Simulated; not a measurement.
# Sn2H8, r2SCAN: a self-consistent calculation at fixed positions

Program: an electronic-structure code (development build), plane waves with its own PAW datasets. The cell is strained, with displaced atoms. It was generated, and needn't be a real material.

## Input

Lengths are in Å, energies in eV and positions fractional. Keys for the starting density, mixing and convergence are left out.

```yaml
crystal:
  lattice:
    - [-0.05327, 4.479939, -0.142682]
    - [4.517961, -2.291948, -0.066312]
    - [0.055245, 2.481405, -7.595422]
  atoms:
    - { symbol: Sn, position: [0.921478, 0.746312, 0.749693] }
    - { symbol: Sn, position: [0.078042, 0.253647, 0.252541] }
    - { symbol: H, position: [0.983514, 0.457671, 0.801531] }
    - { symbol: H, position: [0.329642, 0.055217, 0.692433] }
    - { symbol: H, position: [0.034403, 0.54975, 0.197626] }
    - { symbol: H, position: [0.677571, 0.948292, 0.305181] }
    - { symbol: H, position: [0.754882, 0.645907, 0.579215] }
    - { symbol: H, position: [0.677823, 0.842281, 0.920991] }
    - { symbol: H, position: [0.237855, 0.351761, 0.425126] }
    - { symbol: H, position: [0.307865, 0.13936, 0.079479] }
kpoints:
  mp_grid: { grid: [5, 4, 3], shift: [0.0, 0.5, 0.0] }
magnetization:
  spin_polarized: false
scf:
  occupations: { method: gaussian, width: 0.2099 }
  lower_state_search: "off"
hamiltonian:
  pseudopotentials: { kind: paw }
  xc: r2scan
basis:
  ecutwfc: 500
```

## Result

- Free energy: -12202.1035 eV per cell, -1220.2104 eV per atom (its zero depends on the PAW datasets)
- Energy extrapolated to zero smearing: -12202.1035 eV per cell
- Valence electrons: 36
- k-points at the start of the run: 30
- Spin: not polarised

Electrons near each atom are the smooth valence density's integral over a sphere (radii in Å: Sn 1.40, H 0.66). The spheres may overlap, only waves up to 11 Å⁻¹ are summed, and the values aren't ionic charges.

| Atom | Electrons |
|---|---|
| Sn 1 | 12.65 |
| Sn 2 | 12.65 |
| H 3 | 0.66 |
| H 4 | 0.66 |
| H 5 | 0.66 |
| H 6 | 0.67 |
| H 7 | 0.67 |
| H 8 | 0.71 |
| H 9 | 0.67 |
| H 10 | 0.69 |

Long-wave Fourier components of the smooth valence density, as the integral over the cell of the density times exp(-iG·r), in electrons:

| h k l | d, Å | Re | Im |
|---|---|---|---|
| 0 0 1 | 7.506 | -0.29 | 0.02 |
| 0 1 0 | 4.489 | -0.50 | 0.07 |
| 1 -1 1 | 3.944 | 17.9 | -0.09 |
| 0 1 1 | 3.927 | -19.4 | 0.14 |
| 1 0 1 | 3.906 | -9.64 | -0.05 |
| 1 -1 0 | 3.866 | 9.00 | 0.08 |
| 0 1 -1 | 3.782 | 20.2 | 0.30 |
| 1 0 0 | 3.762 | 17.2 | -0.07 |
| 0 0 2 | 3.753 | -19.9 | 0.22 |
| 1 0 2 | 3.229 | -17.0 | 0.19 |
| 1 -1 2 | 3.207 | -8.60 | 0.08 |
| 1 -1 -1 | 3.086 | -16.7 | -0.14 |
| 1 0 -1 | 2.998 | 7.97 | 0.09 |
| 0 1 2 | 2.942 | 0.60 | -0.08 |

This state isn't known to be the ground state.
